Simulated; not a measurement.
# Li4O8W2, PBE: a self-consistent calculation at fixed positions

Program: an electronic-structure code (development build), plane waves with its own PAW datasets. The cell is a slab in vacuum. It was generated, and needn't be a real material.

## Input

Lengths are in Å, energies in eV and positions fractional. Keys for the starting density, mixing and convergence are left out.

```yaml
crystal:
  lattice:
    - [5.661131, 0.0, 0.0]
    - [2.682186, 7.076002, 0.0]
    - [0.0, 0.0, 20.28870974]
  atoms:
    - { symbol: Li, position: [0.120426, 0.254857, 0.55308901] }
    - { symbol: Li, position: [0.407319, 0.940417, 0.45573797] }
    - { symbol: Li, position: [0.051209, 0.345879, 0.41757453] }
    - { symbol: Li, position: [0.770241, 0.648424, 0.51634932] }
    - { symbol: O, position: [0.061987, 0.112456, 0.46229942] }
    - { symbol: O, position: [0.812198, 0.863325, 0.46421071] }
    - { symbol: O, position: [0.127227, 0.467786, 0.50531236] }
    - { symbol: O, position: [0.40712, 0.734359, 0.50708787] }
    - { symbol: W, position: [0.768646, 0.0954, 0.50012837] }
    - { symbol: W, position: [0.402187, 0.508438, 0.4712307] }
    - { symbol: O, position: [0.500218, 0.066577, 0.56387295] }
    - { symbol: O, position: [0.660993, 0.375799, 0.53589174] }
    - { symbol: O, position: [0.924236, 0.045548, 0.58242547] }
    - { symbol: O, position: [0.530662, 0.220529, 0.4437648] }
kpoints:
  mp_grid: { grid: [4, 3, 1], shift: [0.0, 0.5, 0.0] }
magnetization:
  spin_polarized: false
scf:
  occupations: { method: fermi_dirac }
hamiltonian:
  pseudopotentials: { kind: paw }
  xc: pbe
basis:
  ecutwfc: 420
efield:
  axis: 3
  dipole_correction: true
```

## Result

- Free energy: -26128.9181 eV per cell, -1866.3513 eV per atom (its zero depends on the PAW datasets)
- Energy extrapolated to zero smearing: -26128.7919 eV per cell
- Valence electrons: 88
- k-points at the start of the run: 7
- Spin: not polarised

Electrons near each atom are the smooth valence density's integral over a sphere (radii in Å: Li 1.40, O 0.95, W 1.40). The spheres may overlap, only waves up to 11 Å⁻¹ are summed, and the values aren't ionic charges.

| Atom | Electrons |
|---|---|
| Li 1 | 3.04 |
| Li 2 | 3.32 |
| Li 3 | 2.78 |
| Li 4 | 3.21 |
| O 5 | 5.75 |
| O 6 | 5.72 |
| O 7 | 5.73 |
| O 8 | 5.65 |
| W 9 | 13.88 |
| W 10 | 12.96 |
| O 11 | 5.46 |
| O 12 | 5.65 |
| O 13 | 5.55 |
| O 14 | 5.85 |

Long-wave Fourier components of the smooth valence density, as its integral over the cell times exp(-iG·r), in electrons:

| h k l | d, Å | Re | Im |
|---|---|---|---|
| 0 0 1 | 20.289 | -84.0 | -0.99 |
| 0 0 2 | 10.144 | 73.0 | 2.27 |
| 0 1 0 | 7.076 | 7.43 | -16.2 |
| 0 0 3 | 6.763 | -57.3 | -3.99 |
| 0 1 1 | 6.681 | -5.77 | 18.3 |
| 0 1 -1 | 6.681 | -6.86 | 11.4 |
| 0 1 2 | 5.804 | 2.26 | -16.8 |
| 0 1 -2 | 5.804 | 4.29 | -5.58 |
| 1 0 0 | 5.294 | -7.95 | 7.50 |
| 1 1 0 | 5.218 | 14.2 | 14.2 |
| 1 0 1 | 5.122 | 5.44 | -5.80 |
| 1 0 -1 | 5.122 | 10.4 | -8.45 |
| 0 0 4 | 5.072 | 40.1 | 6.06 |
| 1 1 1 | 5.053 | -12.3 | -12.9 |

This state isn't known to be the ground state.
